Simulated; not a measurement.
# NdAu, a composed functional: a self-consistent calculation at fixed positions

Program: an electronic-structure code (development build), plane waves with its own PAW datasets. The cell matches entry 1510256 of the Crystallography Open Database, at 0.978 times its volume per atom.

## Input

Lengths are in Å, energies in eV and positions fractional. Keys for the starting density, mixing and convergence are left out.

```yaml
crystal:
  lattice:
    - [3.631981, 0.0, 0.0]
    - [0.0, 3.631981, 0.0]
    - [0.0, 0.0, 3.631981]
  atoms:
    - { symbol: Nd, position: [0.5, 0.5, 0.5] }
    - { symbol: Au, position: [0.0, 0.0, 0.0] }
kpoints:
  mp_grid: { grid: [3, 3, 3], shift: [0, 0, 0] }
magnetization:
  spin_polarized: false
scf:
  occupations: { method: fermi_dirac, width: 0.0707 }
hamiltonian:
  pseudopotentials: { kind: paw }
  xc: { preset: r2scan0, exx: 0.121 }
basis:
  ecutwfc: 500
```

## Result

The hybrid ran on the mesh above. Its free energy and density were then corrected to a 5×5×5 mesh, by adding the change that an r2SCAN run showed between the two meshes.

- Free energy: -20504.2176 eV per cell, -10252.1088 eV per atom (its zero depends on the PAW datasets)
- Valence electrons: 33
- Spin: not polarised

Electrons near each atom are the smooth valence density's integral over a sphere (radii in Å: Nd 1.40, Au 1.40). The spheres may overlap, only waves up to 11 Å⁻¹ are summed, and the values aren't ionic charges.

| Atom | Electrons |
|---|---|
| Nd 1 | 11.54 |
| Au 2 | 17.97 |

Long-wave Fourier components of the smooth valence density, as its integral over the cell times exp(-iG·r), in electrons:

| h k l | d, Å | Re | Im |
|---|---|---|---|
| 0 0 1 | 3.632 | 5.59 | 0.00 |
| 0 1 0 | 3.632 | 5.59 | 0.00 |
| 1 0 0 | 3.632 | 5.57 | 0.00 |
| 0 1 1 | 2.568 | 15.3 | 0.00 |
| 0 1 -1 | 2.568 | 15.2 | 0.00 |
| 1 0 1 | 2.568 | 15.3 | 0.00 |
| 1 0 -1 | 2.568 | 15.2 | 0.00 |
| 1 1 0 | 2.568 | 15.2 | 0.00 |
| 1 -1 0 | 2.568 | 15.3 | 0.00 |
| 1 1 1 | 2.097 | 3.86 | 0.00 |
| 1 1 -1 | 2.097 | 3.84 | 0.00 |
| 1 -1 1 | 2.097 | 3.86 | 0.00 |
| 1 -1 -1 | 2.097 | 3.86 | 0.00 |
| 0 0 2 | 1.816 | 8.28 | 0.00 |

This state isn't known to be the ground state.
